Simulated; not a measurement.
# Br2Au2, PBE: a self-consistent calculation at fixed positions

Program: an electronic-structure code (development build), plane waves with its own PAW datasets. The cell is a known structure type with other elements put in, then strained and with its atoms displaced. It was generated, and needn't be a real material.

## Input

Lengths are in Å, energies in eV and positions fractional. Keys for the starting density, mixing and convergence are left out.

```yaml
crystal:
  lattice:
    - [3.944361, 0.07268, 0.113232]
    - [1.86956, -5.841861, 0.211103]
    - [-0.137843, 0.133195, -4.897833]
  atoms:
    - { symbol: Br, position: [0.133811, 0.710377, 0.751618] }
    - { symbol: Br, position: [0.874134, 0.272358, 0.25509] }
    - { symbol: Au, position: [0.418239, 0.166201, 0.770287] }
    - { symbol: Au, position: [0.586748, 0.825747, 0.246469] }
kpoints:
  mp_grid: { grid: [5, 3, 4], shift: [0.5, 0.0, 0.0] }
magnetization:
  spin_polarized: false
scf:
  occupations: { method: fermi_dirac }
  lower_state_search: "off"
hamiltonian:
  pseudopotentials: { kind: paw }
  xc: pbe
basis:
  ecutwfc: 420
```

## Result

- Free energy: -31863.5159 eV per cell, -7965.8790 eV per atom (its zero depends on the PAW datasets)
- Energy extrapolated to zero smearing: -31863.5014 eV per cell
- Valence electrons: 52
- k-points at the start of the run: 31
- Spin: not polarised

Electrons near each atom are the smooth valence density's integral over a sphere (radii in Å: Br 1.40, Au 1.40). The spheres may overlap, only waves up to 11 Å⁻¹ are summed, and the values aren't ionic charges.

| Atom | Electrons |
|---|---|
| Br 1 | 5.88 |
| Br 2 | 5.88 |
| Au 3 | 17.47 |
| Au 4 | 17.47 |

Long-wave Fourier components of the smooth valence density, as its integral over the cell times exp(-iG·r), in electrons:

| h k l | d, Å | Re | Im |
|---|---|---|---|
| 0 1 0 | 5.869 | 13.7 | 0.29 |
| 0 0 1 | 4.886 | 2.22 | -0.12 |
| 0 1 -1 | 3.861 | -15.4 | -1.22 |
| 1 0 0 | 3.777 | -18.4 | 0.24 |
| 1 1 0 | 3.691 | -18.9 | -0.09 |
| 0 1 1 | 3.658 | 17.2 | -0.93 |
| 1 1 -1 | 3.053 | 15.3 | 0.90 |
| 1 0 -1 | 3.045 | -17.7 | -0.48 |
| 1 0 1 | 2.934 | 13.9 | -0.87 |
| 0 2 0 | 2.934 | -17.2 | -1.16 |
| 1 1 1 | 2.848 | -17.0 | 0.52 |
| 1 -1 0 | 2.830 | -3.60 | 0.31 |
| 1 2 0 | 2.724 | -3.34 | -0.32 |
| 0 2 -1 | 2.579 | -19.2 | -2.02 |

This state isn't known to be the ground state.
